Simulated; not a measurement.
# ReAu2Sb6, HSE06: a self-consistent calculation at fixed positions

Program: an electronic-structure code (development build), plane waves with its own PAW datasets. The cell is a known structure type with other elements put in, at an estimated volume. It was generated, and needn't be a real material.

## Input

Lengths are in Å, energies in eV and positions fractional. Keys for the starting density, mixing and convergence are left out.

```yaml
crystal:
  lattice:
    - [6.708048, 0.0, 0.0]
    - [-3.354024, 5.809345, 0.0]
    - [-3.354024, 1.936448, 5.691324]
  atoms:
    - { symbol: Re, position: [0.5, 0.5, 0.5001] }
    - { symbol: Au, position: [0.7657, 0.2343, 0.297] }
    - { symbol: Au, position: [0.2343, 0.7657, 0.703] }
    - { symbol: Sb, position: [0.37217, 0.26833, 0.25641] }
    - { symbol: Sb, position: [0.73167, 0.84743, 0.25641] }
    - { symbol: Sb, position: [0.15257, 0.62783, 0.25641] }
    - { symbol: Sb, position: [0.62783, 0.73167, 0.74359] }
    - { symbol: Sb, position: [0.26833, 0.15257, 0.74359] }
    - { symbol: Sb, position: [0.84743, 0.37217, 0.74359] }
kpoints:
  mp_grid: { grid: [2, 2, 2], shift: [0, 0, 0] }
magnetization:
  spin_polarized: false
scf:
  occupations: { method: fermi_dirac }
hamiltonian:
  pseudopotentials: { kind: paw }
  xc: hse06
basis:
  ecutwfc: 420
```

## Result

The hybrid ran on the mesh above. Its free energy and density were then corrected to a 4×4×3 mesh, by adding the change that a PBE run showed between the two meshes.

- Free energy: -76099.6582 eV per cell, -8455.5176 eV per atom (its zero depends on the PAW datasets)
- Valence electrons: 143
- k-points at the start of the run: 8
- Spin: not polarised

Electrons near each atom are the smooth valence density's integral over a sphere (radii in Å: Re 1.40, Au 1.40, Sb 1.40). The spheres may overlap, only waves up to 11 Å⁻¹ are summed, and the values aren't ionic charges.

| Atom | Electrons |
|---|---|
| Re 1 | 14.81 |
| Au 2 | 17.99 |
| Au 3 | 17.99 |
| Sb 4 | 13.19 |
| Sb 5 | 13.19 |
| Sb 6 | 13.19 |
| Sb 7 | 13.20 |
| Sb 8 | 13.19 |
| Sb 9 | 13.19 |

Long-wave Fourier components of the smooth valence density, as its integral over the cell times exp(-iG·r), in electrons:

| h k l | d, Å | Re | Im |
|---|---|---|---|
| 0 0 1 | 5.691 | -25.2 | 0.01 |
| 0 1 0 | 5.500 | -15.0 | 0.00 |
| 1 0 0 | 5.500 | -15.0 | 0.00 |
| 1 -1 -1 | 5.500 | -15.1 | -0.01 |
| 0 1 1 | 4.803 | -5.58 | -0.01 |
| 1 0 -1 | 4.803 | -5.58 | 0.01 |
| 1 -1 0 | 4.803 | -5.57 | 0.00 |
| 0 1 -1 | 3.440 | 23.3 | 0.01 |
| 1 0 1 | 3.440 | 23.3 | -0.01 |
| 1 -1 -2 | 3.440 | 23.3 | 0.01 |
| 1 1 0 | 3.354 | 9.59 | 0.00 |
| 1 -2 -1 | 3.354 | 9.59 | 0.01 |
| 2 -1 -1 | 3.354 | 9.59 | 0.01 |
| 0 1 2 | 2.944 | 5.99 | 0.01 |

This state isn't known to be the ground state.
